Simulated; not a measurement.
# BaGd2NiO5, BLYP: a self-consistent calculation at fixed positions

Program: an electronic-structure code (development build), plane waves with its own PAW datasets. The cell is strained, with displaced atoms. It was generated, and needn't be a real material.

## Input

Lengths are in Å, energies in eV and positions fractional. Keys for the starting density, mixing and convergence are left out.

```yaml
crystal:
  lattice:
    - [0.05122, 5.781065, -0.064207]
    - [3.819703, 0.033274, -0.001415]
    - [1.937606, 2.970407, -6.005624]
  atoms:
    - { symbol: Ba, position: [0.00413, 0.029418, 0.005573], spin: 0.0 }
    - { symbol: Gd, position: [0.718238, 0.214795, 0.582658], spin: 7.0 }
    - { symbol: Gd, position: [0.370961, 0.857094, 0.37797], spin: -7.0 }
    - { symbol: Ni, position: [0.482815, 0.528478, 0.022542], spin: 2.0 }
    - { symbol: O, position: [0.139454, 0.322156, 0.29364], spin: 0.0 }
    - { symbol: O, position: [0.617524, 0.396486, 0.295493], spin: 0.0 }
    - { symbol: O, position: [0.888559, 0.699403, 0.684461], spin: 0.0 }
    - { symbol: O, position: [0.415451, 0.674569, 0.683463], spin: 0.0 }
    - { symbol: O, position: [0.471336, 0.926964, 0.014029], spin: 0.0 }
kpoints:
  mp_grid: { grid: [4, 5, 3], shift: [0.5, 0.5, 0.5] }
magnetization:
  spin_polarized: true
scf:
  occupations: { method: fermi_dirac }
  lower_state_search: "off"
hamiltonian:
  pseudopotentials: { kind: paw }
  xc: blyp
basis:
  ecutwfc: 420
```

## Result

- Free energy: -33379.0792 eV per cell, -3708.7866 eV per atom (its zero depends on the PAW datasets)
- Energy extrapolated to zero smearing: -33379.0291 eV per cell
- Valence electrons: 94
- k-points at the start of the run: 30
- Spin: collinear
- Total spin moment of the cell: about 0.9 μB

Electrons near each atom are the smooth valence density's integral over a sphere (radii in Å: Ba 1.40, Gd 1.40, Ni 1.38, O 0.95). The spheres may overlap, only waves up to 11 Å⁻¹ are summed, and the values aren't ionic charges. The spin moments are the program's own, from other spheres that don't overlap.

| Atom | Electrons | Spin moment, μB |
|---|---|---|
| Ba 1 | 7.35 | 0.00 |
| Gd 2 | 15.83 | 6.75 |
| Gd 3 | 15.98 | -6.69 |
| Ni 4 | 18.95 | 0.54 |
| O 5 | 5.67 | 0.04 |
| O 6 | 5.73 | 0.03 |
| O 7 | 5.61 | 0.03 |
| O 8 | 5.67 | 0.03 |
| O 9 | 6.02 | 0.02 |

Long-wave Fourier components of the smooth valence density, as its integral over the cell times exp(-iG·r), in electrons:

| h k l | d, Å | Re | Im |
|---|---|---|---|
| 0 0 1 | 5.972 | -2.60 | -6.54 |
| 1 0 1 | 5.247 | -20.5 | 0.22 |
| 1 0 0 | 5.159 | -28.8 | 0.99 |
| 0 1 1 | 3.638 | -12.6 | 5.64 |
| 0 1 0 | 3.637 | -5.34 | 3.38 |
| 1 0 2 | 3.312 | 2.99 | 1.55 |
| 1 0 -1 | 3.246 | 5.76 | -12.8 |
| 1 1 1 | 3.212 | -8.06 | 1.93 |
| 1 -1 0 | 3.161 | -5.14 | 6.93 |
| 0 0 2 | 2.986 | 12.6 | -5.30 |
| 2 0 1 | 2.890 | 20.9 | -4.11 |
| 1 1 2 | 2.844 | 30.2 | -10.8 |
| 1 1 0 | 2.814 | 23.1 | -11.5 |
| 1 -1 1 | 2.807 | 26.2 | 3.72 |

This state isn't known to be the ground state.
